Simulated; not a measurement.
# Ir4Ce2Sn4, PBE: a self-consistent calculation at fixed positions

Program: an electronic-structure code (development build), plane waves with its own PAW datasets. The cell is disordered. It was generated, and needn't be a real material.

## Input

Lengths are in Å, energies in eV and positions fractional. Keys for the starting density, mixing and convergence are left out.

```yaml
crystal:
  lattice:
    - [5.027706, -0.514884, 0.747279]
    - [0.260442, 7.097882, 0.429768]
    - [0.898608, 0.589961, 6.016443]
  atoms:
    - { symbol: Ir, position: [0.658974, 0.734174, 0.40863] }
    - { symbol: Ir, position: [0.498207, 0.066355, 0.527462] }
    - { symbol: Ce, position: [0.642938, 0.636965, 0.906167] }
    - { symbol: Ce, position: [0.559379, 0.162973, 0.018191] }
    - { symbol: Sn, position: [0.072714, 0.397195, 0.00018] }
    - { symbol: Sn, position: [0.357062, 0.406098, 0.573276] }
    - { symbol: Ir, position: [0.132285, 0.718529, 0.489855] }
    - { symbol: Ir, position: [0.977416, 0.058318, 0.259168] }
    - { symbol: Sn, position: [0.102893, 0.767066, 0.065768] }
    - { symbol: Sn, position: [0.978635, 0.006988, 0.687953] }
kpoints:
  mp_grid: { grid: [4, 3, 3], shift: [0.0, 0.0, 0.5] }
magnetization:
  spin_polarized: false
scf:
  occupations: { method: fermi_dirac }
  lower_state_search: "off"
hamiltonian:
  pseudopotentials: { kind: paw }
  xc: pbe
basis:
  ecutwfc: 420
```

## Result

- Free energy: -84987.5745 eV per cell, -8498.7574 eV per atom (its zero depends on the PAW datasets)
- Energy extrapolated to zero smearing: -84987.3666 eV per cell
- Valence electrons: 148
- k-points at the start of the run: 19
- Spin: not polarised

Electrons near each atom are the smooth valence density's integral over a sphere (radii in Å: Ir 1.40, Ce 1.40, Sn 1.40). The spheres may overlap, only waves up to 11 Å⁻¹ are summed, and the values aren't ionic charges.

| Atom | Electrons |
|---|---|
| Ir 1 | 16.19 |
| Ir 2 | 16.09 |
| Ce 3 | 9.58 |
| Ce 4 | 9.50 |
| Sn 5 | 12.68 |
| Sn 6 | 12.55 |
| Ir 7 | 16.16 |
| Ir 8 | 16.28 |
| Sn 9 | 12.73 |
| Sn 10 | 12.69 |

Long-wave Fourier components of the smooth valence density, as its integral over the cell times exp(-iG·r), in electrons:

| h k l | d, Å | Re | Im |
|---|---|---|---|
| 0 1 0 | 6.983 | 15.9 | 15.0 |
| 0 0 1 | 5.769 | -18.0 | -5.54 |
| 0 1 1 | 4.914 | -5.53 | -19.3 |
| 1 0 0 | 4.878 | 12.1 | -6.24 |
| 1 0 1 | 4.415 | 21.9 | -6.05 |
| 1 -1 0 | 4.215 | 11.4 | 0.80 |
| 0 1 -1 | 4.093 | -19.3 | -4.06 |
| 1 1 0 | 3.814 | 3.58 | 20.1 |
| 1 1 1 | 3.810 | -4.00 | -14.2 |
| 1 -1 1 | 3.658 | -6.14 | 1.55 |
| 0 2 0 | 3.491 | -2.87 | -15.2 |
| 1 0 -1 | 3.282 | 12.4 | 11.0 |
| 0 2 1 | 3.265 | -10.6 | 21.0 |
| 1 -1 -1 | 3.195 | -10.5 | -0.73 |

This state isn't known to be the ground state.
